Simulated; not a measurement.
# LuRu2B2, PBE: a self-consistent calculation at fixed positions

Program: an electronic-structure code (development build), plane waves with its own PAW datasets. The cell is a known structure type with other elements put in, then strained and with its atoms displaced. It was generated, and needn't be a real material.

## Input

Lengths are in Å, energies in eV and positions fractional. Keys for the starting density, mixing and convergence are left out.

```yaml
crystal:
  lattice:
    - [0.096239, 3.832907, -0.053724]
    - [3.832529, 0.096239, 0.053976]
    - [1.902902, 2.025769, -4.3527]
  atoms:
    - { symbol: Lu, position: [0.009718, 0.985105, 0.997523] }
    - { symbol: Ru, position: [0.77052, 0.268836, 0.485586] }
    - { symbol: Ru, position: [0.224652, 0.768385, 0.497103] }
    - { symbol: B, position: [0.280224, 0.25394, 0.456977] }
    - { symbol: B, position: [0.707467, 0.727541, 0.568713] }
kpoints:
  mp_grid: { grid: [5, 5, 4], shift: [0.0, 0.5, 0.0] }
magnetization:
  spin_polarized: false
scf:
  occupations: { method: fermi_dirac }
  lower_state_search: "off"
hamiltonian:
  pseudopotentials: { kind: paw }
  xc: pbe
basis:
  ecutwfc: 420
```

## Result

- Free energy: -26800.2610 eV per cell, -5360.0522 eV per atom (its zero depends on the PAW datasets)
- Energy extrapolated to zero smearing: -26800.2405 eV per cell
- Valence electrons: 63
- k-points at the start of the run: 51
- Spin: not polarised

Electrons near each atom are the smooth valence density's integral over a sphere (radii in Å: Lu 1.40, Ru 1.40, B 1.15). The spheres may overlap, only waves up to 11 Å⁻¹ are summed, and the values aren't ionic charges.

| Atom | Electrons |
|---|---|
| Lu 1 | 23.11 |
| Ru 2 | 16.39 |
| Ru 3 | 16.45 |
| B 4 | 4.09 |
| B 5 | 3.87 |

Long-wave Fourier components of the smooth valence density, as its integral over the cell times exp(-iG·r), in electrons:

| h k l | d, Å | Re | Im |
|---|---|---|---|
| 0 0 1 | 4.350 | -8.37 | -0.73 |
| 1 0 1 | 3.542 | 15.9 | -0.99 |
| 0 1 0 | 3.542 | 18.4 | 1.72 |
| 1 0 0 | 3.467 | 21.0 | -1.13 |
| 0 1 1 | 3.466 | 16.8 | 2.10 |
| 1 1 1 | 2.778 | 0.95 | 1.72 |
| 1 -1 0 | 2.640 | 1.23 | -4.81 |
| 0 1 -1 | 2.345 | 15.6 | 1.11 |
| 1 0 2 | 2.345 | 16.2 | -0.39 |
| 1 1 0 | 2.341 | 27.3 | -1.17 |
| 1 1 2 | 2.341 | 27.5 | 1.08 |
| 1 -1 1 | 2.299 | 26.5 | 0.84 |
| 1 0 -1 | 2.280 | 12.3 | -0.88 |
| 0 1 2 | 2.280 | 15.9 | 1.66 |

This state isn't known to be the ground state.
